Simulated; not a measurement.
# TeISb, r2SCAN: a self-consistent calculation at fixed positions

Program: an electronic-structure code (development build), plane waves with its own PAW datasets. The cell is a known structure type with other elements put in, at an estimated volume. It was generated, and needn't be a real material.

## Input

Lengths are in Å, energies in eV and positions fractional. Keys for the starting density, mixing and convergence are left out.

```yaml
crystal:
  lattice:
    - [4.347205, 0.0, 0.0]
    - [-2.173602, 3.764793, 0.0]
    - [0.0, 0.0, 6.836895]
  atoms:
    - { symbol: Te, position: [0.6667, 0.3333, 0.4227] }
    - { symbol: I, position: [0.3333, 0.6667, 0.7214] }
    - { symbol: Sb, position: [0.0, 0.0, 0.0] }
kpoints:
  mp_grid: { grid: [5, 5, 3], shift: [0.0, 0.0, 0.0] }
magnetization:
  spin_polarized: false
scf:
  occupations: { method: fermi_dirac }
  lower_state_search: "off"
hamiltonian:
  pseudopotentials: { kind: paw }
  xc: r2scan
basis:
  ecutwfc: 500
```

## Result

- Free energy: -21020.1549 eV per cell, -7006.7183 eV per atom (its zero depends on the PAW datasets)
- Energy extrapolated to zero smearing: -21020.1303 eV per cell
- Valence electrons: 48
- k-points at the start of the run: 24
- Spin: not polarised

Electrons near each atom are the smooth valence density's integral over a sphere (radii in Å: Te 1.40, I 1.40, Sb 1.40). The spheres may overlap, only waves up to 11 Å⁻¹ are summed, and the values aren't ionic charges.

| Atom | Electrons |
|---|---|
| Te 1 | 13.94 |
| I 2 | 14.94 |
| Sb 3 | 12.79 |

Long-wave Fourier components of the smooth valence density, as the integral over the cell of the density times exp(-iG·r), in electrons:

| h k l | d, Å | Re | Im |
|---|---|---|---|
| 0 0 1 | 6.837 | -2.10 | 8.10 |
| 0 1 0 | 3.765 | -1.14 | 0.66 |
| 1 0 0 | 3.765 | -1.14 | -0.66 |
| 1 -1 0 | 3.765 | -1.15 | 0.66 |
| 0 0 2 | 3.418 | 5.16 | 4.78 |
| 0 1 1 | 3.298 | 1.56 | 3.12 |
| 0 1 -1 | 3.298 | 28.2 | 9.05 |
| 1 0 1 | 3.298 | 28.2 | -9.05 |
| 1 0 -1 | 3.298 | 1.56 | -3.12 |
| 1 -1 1 | 3.298 | 1.57 | 3.11 |
| 1 -1 -1 | 3.298 | 28.2 | 9.05 |
| 0 1 2 | 2.531 | 17.6 | -12.6 |
| 0 1 -2 | 2.531 | 1.12 | -9.08 |
| 1 0 2 | 2.531 | 1.12 | 9.08 |

This state isn't known to be the ground state.
